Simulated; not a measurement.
# Pd4Sb8, r2SCAN: a self-consistent calculation at fixed positions

Program: an electronic-structure code (development build), plane waves with its own PAW datasets. The cell is a known structure type with other elements put in, at an estimated volume. It was generated, and needn't be a real material.

## Input

Lengths are in Å, energies in eV and positions fractional. Keys for the starting density, mixing and convergence are left out.

```yaml
crystal:
  lattice:
    - [6.553904, 0.0, 0.0]
    - [0.0, 6.553904, 0.0]
    - [0.0, 0.0, 6.553904]
  atoms:
    - { symbol: Pd, position: [0.0, 0.0, 0.0] }
    - { symbol: Pd, position: [0.5, 0.0, 0.5] }
    - { symbol: Pd, position: [0.5, 0.5, 0.0] }
    - { symbol: Pd, position: [0.0, 0.5, 0.5] }
    - { symbol: Sb, position: [0.383, 0.383, 0.383] }
    - { symbol: Sb, position: [0.117, 0.617, 0.883] }
    - { symbol: Sb, position: [0.883, 0.117, 0.617] }
    - { symbol: Sb, position: [0.617, 0.883, 0.117] }
    - { symbol: Sb, position: [0.617, 0.617, 0.617] }
    - { symbol: Sb, position: [0.883, 0.383, 0.117] }
    - { symbol: Sb, position: [0.117, 0.883, 0.383] }
    - { symbol: Sb, position: [0.383, 0.117, 0.883] }
kpoints:
  mp_grid: { grid: [3, 3, 3], shift: [0.5, 0.5, 0.5] }
magnetization:
  spin_polarized: false
scf:
  occupations: { method: fermi_dirac, width: 0.1194 }
  lower_state_search: "off"
hamiltonian:
  pseudopotentials: { kind: paw }
  xc: r2scan
basis:
  ecutwfc: 500
```

## Result

- Free energy: -79939.6714 eV per cell, -6661.6393 eV per atom (its zero depends on the PAW datasets)
- Energy extrapolated to zero smearing: -79939.5980 eV per cell
- Valence electrons: 192
- k-points at the start of the run: 4
- Spin: not polarised

Electrons near each atom are the smooth valence density's integral over a sphere (radii in Å: Pd 1.40, Sb 1.40). The spheres may overlap, only waves up to 11 Å⁻¹ are summed, and the values aren't ionic charges.

| Atom | Electrons |
|---|---|
| Pd 1 | 17.39 |
| Pd 2 | 17.39 |
| Pd 3 | 17.39 |
| Pd 4 | 17.39 |
| Sb 5 | 13.15 |
| Sb 6 | 13.15 |
| Sb 7 | 13.15 |
| Sb 8 | 13.15 |
| Sb 9 | 13.15 |
| Sb 10 | 13.15 |
| Sb 11 | 13.15 |
| Sb 12 | 13.15 |

Long-wave Fourier components of the smooth valence density, as its integral over the cell times exp(-iG·r), in electrons:

| h k l | d, Å | Re | Im |
|---|---|---|---|
| 1 1 1 | 3.784 | 20.2 | 0.00 |
| 1 1 -1 | 3.784 | 20.2 | 0.00 |
| 1 -1 1 | 3.784 | 20.2 | 0.00 |
| 1 -1 -1 | 3.784 | 20.2 | 0.00 |
| 0 0 2 | 3.277 | 57.4 | 0.00 |
| 0 2 0 | 3.277 | 57.4 | 0.00 |
| 2 0 0 | 3.277 | 57.4 | 0.00 |
| 0 2 1 | 2.931 | 46.3 | 0.00 |
| 0 2 -1 | 2.931 | -46.3 | 0.00 |
| 1 0 2 | 2.931 | 46.3 | 0.00 |
| 1 0 -2 | 2.931 | -46.3 | 0.00 |
| 2 1 0 | 2.931 | 46.3 | 0.00 |
| 2 -1 0 | 2.931 | -46.3 | 0.00 |
| 1 1 2 | 2.676 | -31.7 | 0.00 |

This state isn't known to be the ground state.
